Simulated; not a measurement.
# Hf2Br6, PBE0: a self-consistent calculation at fixed positions

Program: an electronic-structure code (development build), plane waves with its own PAW datasets. The cell is a known structure type with other elements put in, at an estimated volume. It was generated, and needn't be a real material.

## Input

Lengths are in Å, energies in eV and positions fractional. Keys for the starting density, mixing and convergence are left out.

```yaml
crystal:
  lattice:
    - [3.179064, 5.506296, 0.0]
    - [-3.179064, 5.506296, 0.0]
    - [-3.179064, 1.835428, 6.112772]
  atoms:
    - { symbol: Hf, position: [0.3333, 0.3334, 0.9999] }
    - { symbol: Hf, position: [0.6667, 0.6666, 0.0001] }
    - { symbol: Br, position: [0.078, 0.1773, 0.234] }
    - { symbol: Br, position: [0.7447, 0.844, 0.234] }
    - { symbol: Br, position: [0.4113, 0.5107, 0.234] }
    - { symbol: Br, position: [0.922, 0.8227, 0.766] }
    - { symbol: Br, position: [0.2553, 0.156, 0.766] }
    - { symbol: Br, position: [0.5887, 0.4893, 0.766] }
kpoints:
  mp_grid: { grid: [2, 2, 2], shift: [0, 0, 0] }
magnetization:
  spin_polarized: false
scf:
  occupations: { method: fermi_dirac }
hamiltonian:
  pseudopotentials: { kind: paw }
  xc: pbe0
basis:
  ecutwfc: 420
```

## Result

The hybrid ran on the mesh above. Its free energy and density were then corrected to a 4×4×3 mesh, by adding the change that a PBE run showed between the two meshes.

- Free energy: -48157.4607 eV per cell, -6019.6826 eV per atom (its zero depends on the PAW datasets)
- Valence electrons: 94
- k-points at the start of the run: 4
- Spin: not polarised

Electrons near each atom are the smooth valence density's integral over a sphere (radii in Å: Hf 1.40, Br 1.40). The spheres may overlap, only waves up to 11 Å⁻¹ are summed, and the values aren't ionic charges.

| Atom | Electrons |
|---|---|
| Hf 1 | 24.14 |
| Hf 2 | 24.14 |
| Br 3 | 6.26 |
| Br 4 | 6.26 |
| Br 5 | 6.26 |
| Br 6 | 6.26 |
| Br 7 | 6.26 |
| Br 8 | 6.26 |

Long-wave Fourier components of the smooth valence density, as the integral over the cell of the density times exp(-iG·r), in electrons:

| h k l | d, Å | Re | Im |
|---|---|---|---|
| 0 0 1 | 6.113 | 49.5 | 0.00 |
| 0 1 1 | 5.274 | -22.2 | 0.00 |
| 1 0 0 | 5.274 | -22.2 | 0.00 |
| 1 1 0 | 5.274 | -22.2 | 0.00 |
| 0 1 0 | 4.721 | -21.5 | 0.00 |
| 1 0 -1 | 4.721 | -21.5 | 0.00 |
| 1 1 1 | 4.721 | -21.5 | 0.00 |
| 0 1 2 | 3.523 | -18.9 | 0.00 |
| 1 0 1 | 3.523 | -18.9 | 0.00 |
| 1 1 -1 | 3.523 | -18.9 | 0.00 |
| 1 2 1 | 3.179 | 26.5 | 0.00 |
| 1 -1 -1 | 3.179 | 26.5 | 0.00 |
| 2 1 0 | 3.179 | 26.5 | 0.00 |
| 0 0 2 | 3.056 | 17.8 | 0.00 |

This state isn't known to be the ground state.
